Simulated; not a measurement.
# Rh6Zn2MgEr, r2SCAN: a self-consistent calculation at fixed positions

Program: an electronic-structure code (development build), plane waves with its own PAW datasets. The cell is a stack of two films. It was generated, and needn't be a real material.

## Input

Lengths are in Å, energies in eV and positions fractional. Keys for the starting density, mixing and convergence are left out.

```yaml
crystal:
  lattice:
    - [3.72373, 0.002, 0.007338]
    - [-0.002, -3.747323, -0.000737]
    - [0.023847, 0.002397, 12.097261]
  atoms:
    - { symbol: Rh, position: [0.330166, 0.171056, 0.072745] }
    - { symbol: Rh, position: [0.32489, 0.212641, 0.396126] }
    - { symbol: Rh, position: [0.855098, 0.173961, 0.22787] }
    - { symbol: Rh, position: [0.81949, 0.26513, 0.557095] }
    - { symbol: Rh, position: [0.860393, 0.687016, 0.072176] }
    - { symbol: Rh, position: [0.817371, 0.721714, 0.393158] }
    - { symbol: Zn, position: [0.351084, 0.693547, 0.243705] }
    - { symbol: Zn, position: [0.324086, 0.706967, 0.545291] }
    - { symbol: Mg, position: [0.859053, 0.322216, 0.887894] }
    - { symbol: Er, position: [0.352498, 0.841593, 0.746579] }
kpoints:
  mp_grid: { grid: [5, 5, 2], shift: [0.5, 0.0, 0.5] }
magnetization:
  spin_polarized: false
scf:
  occupations: { method: fermi_dirac }
  lower_state_search: standard
hamiltonian:
  pseudopotentials: { kind: paw }
  xc: r2scan
basis:
  ecutwfc: 500
```

## Result

- Free energy: -59165.4058 eV per cell, -5916.5406 eV per atom (its zero depends on the PAW datasets)
- Energy extrapolated to zero smearing: -59165.0455 eV per cell
- Valence electrons: 158
- k-points at the start of the run: 25
- Spin: not polarised

Electrons near each atom are the smooth valence density's integral over a sphere (radii in Å: Rh 1.40, Zn 1.40, Mg 1.40, Er 1.40). The spheres may overlap, only waves up to 11 Å⁻¹ are summed, and the values aren't ionic charges.

| Atom | Electrons |
|---|---|
| Rh 1 | 16.29 |
| Rh 2 | 16.49 |
| Rh 3 | 16.44 |
| Rh 4 | 16.26 |
| Rh 5 | 16.32 |
| Rh 6 | 16.51 |
| Zn 7 | 11.69 |
| Zn 8 | 11.77 |
| Mg 9 | 9.01 |
| Er 10 | 20.02 |

Long-wave Fourier components of the smooth valence density, as its integral over the cell times exp(-iG·r), in electrons:

| h k l | d, Å | Re | Im |
|---|---|---|---|
| 0 0 1 | 12.097 | -13.4 | -26.2 |
| 0 0 2 | 6.049 | 3.17 | -7.39 |
| 0 0 3 | 4.032 | -6.04 | -19.0 |
| 0 1 0 | 3.747 | 6.08 | 1.77 |
| 1 0 0 | 3.724 | -0.35 | -2.93 |
| 0 1 -1 | 3.580 | 10.6 | -5.53 |
| 0 1 1 | 3.579 | -7.04 | -1.09 |
| 1 0 1 | 3.563 | 15.2 | -6.18 |
| 1 0 -1 | 3.555 | -3.14 | 10.4 |
| 0 1 -2 | 3.186 | -14.8 | -10.6 |
| 0 1 2 | 3.185 | -10.4 | -16.5 |
| 1 0 2 | 3.177 | 6.40 | 12.1 |
| 1 0 -2 | 3.165 | 12.4 | 10.8 |
| 0 0 4 | 3.024 | 6.06 | -18.4 |

This state isn't known to be the ground state.
